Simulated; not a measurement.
# Ti2Pb2, RPBE with spin-orbit coupling: a self-consistent calculation at fixed positions

Program: an electronic-structure code (development build), plane waves with its own PAW datasets. The cell is a known structure type with other elements put in, at an estimated volume. It was generated, and needn't be a real material.

## Input

Lengths are in Å, energies in eV and positions fractional. Keys for the starting density, mixing and convergence are left out.

```yaml
crystal:
  lattice:
    - [2.69156198, 2.69156198, 5.38312397]
    - [-2.69156198, 2.69156198, 0.0]
    - [2.69156198, 2.69156198, 0.0]
  atoms:
    - { symbol: Ti, position: [0.25, 0.0, 0.25], spin: 1, spin_axis: [0.70711, 0.70711, 0.0] }
    - { symbol: Ti, position: [0.75, 0.5, 0.25], spin: 1, spin_axis: [0.70711, 0.70711, 0.0] }
    - { symbol: Pb, position: [0.0, 0.0, 0.0] }
    - { symbol: Pb, position: [0.5, 0.5, 0.0] }
kpoints:
  mp_grid: { grid: [4, 5, 6], shift: [0.5, 0.5, 0.5] }
magnetization:
  noncollinear: true
  spin_orbit: true
scf:
  occupations: { method: fermi_dirac }
hamiltonian:
  pseudopotentials: { kind: paw_fr }
  xc: rpbe
basis:
  ecutwfc: 420
```

## Result

- Free energy: -28918.1505 eV per cell, -7229.5376 eV per atom (its zero depends on the PAW datasets)
- Energy extrapolated to zero smearing: -28918.1375 eV per cell
- Valence electrons: 52
- k-points at the start of the run: 60
- Spin: spinor wavefunctions, with every site's spin moment under 0.01 μB

Electrons near each atom are the smooth valence density's integral over a sphere (radii in Å: Ti 1.40, Pb 1.40). The spheres may overlap, only waves up to 11 Å⁻¹ are summed, and the values aren't ionic charges.

| Atom | Electrons |
|---|---|
| Ti 1 | 11.78 |
| Ti 2 | 11.78 |
| Pb 3 | 12.93 |
| Pb 4 | 12.93 |

Long-wave Fourier components of the smooth valence density, as its integral over the cell times exp(-iG·r), in electrons:

| h k l | d, Å | Re | Im |
|---|---|---|---|
| 1 1 0 | 3.108 | 15.6 | -15.1 |
| 1 -1 0 | 3.108 | 15.6 | -15.1 |
| 2 0 1 | 3.108 | 15.6 | 15.1 |
| 0 0 1 | 3.108 | 15.6 | -15.1 |
| 2 0 0 | 2.692 | -0.17 | 0.00 |
| 1 1 1 | 2.692 | -0.17 | 0.00 |
| 1 -1 1 | 2.692 | -0.17 | 0.00 |
| 1 1 -1 | 1.903 | 16.8 | 0.00 |
| 1 -1 -1 | 1.903 | 16.8 | 0.00 |
| 3 1 1 | 1.903 | 16.8 | 0.00 |
| 3 -1 1 | 1.903 | 16.8 | 0.00 |
| 0 2 0 | 1.903 | 16.8 | 0.00 |
| 2 0 2 | 1.903 | 16.8 | 0.00 |
| 3 -1 0 | 1.623 | 5.30 | 7.07 |

This state isn't known to be the ground state.
